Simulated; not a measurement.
# HgSnAg2S4, HSE06: a self-consistent calculation at fixed positions

Program: an electronic-structure code (development build), plane waves with its own PAW datasets. The cell is a known structure type with other elements put in, then strained and with its atoms displaced. It was generated, and needn't be a real material.

## Input

Lengths are in Å, energies in eV and positions fractional. Keys for the starting density, mixing and convergence are left out.

```yaml
crystal:
  lattice:
    - [0.027513, 5.645421, -0.003045]
    - [5.72779, 0.027513, 0.037305]
    - [2.841347, 2.839429, -5.487549]
  atoms:
    - { symbol: Hg, position: [0.978053, 0.997544, 0.004237] }
    - { symbol: Sn, position: [0.509975, 0.502149, 0.977464] }
    - { symbol: Ag, position: [0.255092, 0.765647, 0.518859] }
    - { symbol: Ag, position: [0.761368, 0.26055, 0.519709] }
    - { symbol: S, position: [0.618356, 0.610347, 0.275663] }
    - { symbol: S, position: [0.418624, 0.866695, 0.715096] }
    - { symbol: S, position: [0.120118, 0.158446, 0.255457] }
    - { symbol: S, position: [0.867624, 0.411492, 0.7399] }
kpoints:
  mp_grid: { grid: [2, 2, 2], shift: [0, 0, 0] }
magnetization:
  spin_polarized: false
scf:
  occupations: { method: fermi_dirac }
hamiltonian:
  pseudopotentials: { kind: paw }
  xc: hse06
basis:
  ecutwfc: 420
```

## Result

The hybrid ran on the mesh above. Its free energy and density were then corrected to a 4×4×3 mesh, by adding the change that a PBE run showed between the two meshes.

- Free energy: -38643.5316 eV per cell, -4830.4414 eV per atom (its zero depends on the PAW datasets)
- Valence electrons: 96
- k-points at the start of the run: 8
- Spin: not polarised

Electrons near each atom are the smooth valence density's integral over a sphere (radii in Å: Hg 1.40, Sn 1.40, Ag 1.40, S 1.32). The spheres may overlap, only waves up to 11 Å⁻¹ are summed, and the values aren't ionic charges.

| Atom | Electrons |
|---|---|
| Hg 1 | 18.55 |
| Sn 2 | 12.47 |
| Ag 3 | 18.42 |
| Ag 4 | 18.43 |
| S 5 | 5.43 |
| S 6 | 5.65 |
| S 7 | 5.46 |
| S 8 | 5.69 |

Long-wave Fourier components of the smooth valence density, as its integral over the cell times exp(-iG·r), in electrons:

| h k l | d, Å | Re | Im |
|---|---|---|---|
| 0 0 1 | 5.504 | -6.83 | 5.08 |
| 0 1 0 | 5.108 | 4.25 | 0.47 |
| 0 1 1 | 5.054 | 3.42 | -2.32 |
| 1 0 1 | 5.026 | 4.62 | 0.14 |
| 1 0 0 | 5.021 | 5.11 | 4.02 |
| 1 1 1 | 4.040 | -4.13 | 10.6 |
| 1 -1 0 | 4.001 | -4.90 | 1.34 |
| 1 1 0 | 3.270 | 47.0 | -14.2 |
| 1 -1 1 | 3.252 | 49.1 | -12.1 |
| 1 1 2 | 3.244 | 47.2 | 4.99 |
| 1 -1 -1 | 3.221 | 47.4 | 15.6 |
| 0 1 -1 | 3.108 | 5.38 | 1.17 |
| 1 0 2 | 3.078 | 4.83 | -1.32 |
| 1 0 -1 | 3.075 | 5.58 | 4.17 |

This state isn't known to be the ground state.
